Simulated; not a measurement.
# Br6Cr2Cs2Cl, r2SCAN: a self-consistent calculation at fixed positions

Program: an electronic-structure code (development build), plane waves with its own PAW datasets. The cell is a crystal's, with a point defect. It was generated, and needn't be a real material.

## Input

Lengths are in Å, energies in eV and positions fractional. Keys for the starting density, mixing and convergence are left out.

```yaml
crystal:
  lattice:
    - [3.884962, 6.675561, -0.082326]
    - [-3.730004, 6.586096, 0.107559]
    - [-0.162808, 0.012491, 6.252665]
  atoms:
    - { symbol: Br, position: [0.159514, 0.661271, 0.306077] }
    - { symbol: Br, position: [0.312567, 0.818212, 0.787974] }
    - { symbol: Br, position: [0.164187, 0.152034, 0.276001] }
    - { symbol: Br, position: [0.794265, 0.340987, 0.76436] }
    - { symbol: Br, position: [0.688165, 0.170155, 0.275773] }
    - { symbol: Br, position: [0.856899, 0.789115, 0.767408] }
    - { symbol: Cr, position: [0.979204, 0.993616, 0.991197] }
    - { symbol: Cr, position: [0.992729, 0.009191, 0.491547] }
    - { symbol: Cs, position: [0.366459, 0.320785, 0.755004] }
    - { symbol: Cs, position: [0.686558, 0.685192, 0.189444] }
    - { symbol: Cl, position: [0.85465, 0.548405, 0.798026] }
kpoints:
  mp_grid: { grid: [3, 3, 3], shift: [0.0, 0.0, 0.5] }
magnetization:
  spin_polarized: false
scf:
  occupations: { method: fermi_dirac }
  lower_state_search: "off"
hamiltonian:
  pseudopotentials: { kind: paw }
  xc: r2scan
basis:
  ecutwfc: 500
```

## Result

- Free energy: -35976.9932 eV per cell, -3270.6357 eV per atom (its zero depends on the PAW datasets)
- Energy extrapolated to zero smearing: -35976.7982 eV per cell
- Valence electrons: 95
- k-points at the start of the run: 14
- Spin: not polarised

Electrons near each atom are the smooth valence density's integral over a sphere (radii in Å: Br 1.40, Cr 1.40, Cs 1.40, Cl 1.28). The spheres may overlap, only waves up to 11 Å⁻¹ are summed, and the values aren't ionic charges.

| Atom | Electrons |
|---|---|
| Br 1 | 6.13 |
| Br 2 | 6.14 |
| Br 3 | 6.13 |
| Br 4 | 6.80 |
| Br 5 | 6.20 |
| Br 6 | 6.88 |
| Cr 7 | 12.99 |
| Cr 8 | 13.14 |
| Cs 9 | 6.69 |
| Cs 10 | 6.73 |
| Cl 11 | 7.40 |

Long-wave Fourier components of the smooth valence density, as its integral over the cell times exp(-iG·r), in electrons:

| h k l | d, Å | Re | Im |
|---|---|---|---|
| 1 0 0 | 6.666 | 28.6 | 8.26 |
| 1 1 0 | 6.629 | 21.1 | 0.41 |
| 0 1 0 | 6.531 | 17.8 | 2.83 |
| 0 0 1 | 6.247 | 3.10 | 6.16 |
| 1 0 -1 | 4.657 | 1.71 | 4.47 |
| 0 1 1 | 4.622 | -3.12 | -2.62 |
| 1 1 1 | 4.557 | -2.12 | -4.29 |
| 1 1 -1 | 4.535 | -3.82 | -0.12 |
| 1 0 1 | 4.465 | -3.78 | 5.66 |
| 0 1 -1 | 4.414 | -0.54 | 11.1 |
| 2 1 0 | 3.861 | 20.7 | -2.43 |
| 1 -1 0 | 3.803 | 19.8 | -6.13 |
| 1 2 0 | 3.783 | 25.9 | -1.80 |
| 2 0 0 | 3.333 | 4.08 | 7.33 |

This state isn't known to be the ground state.
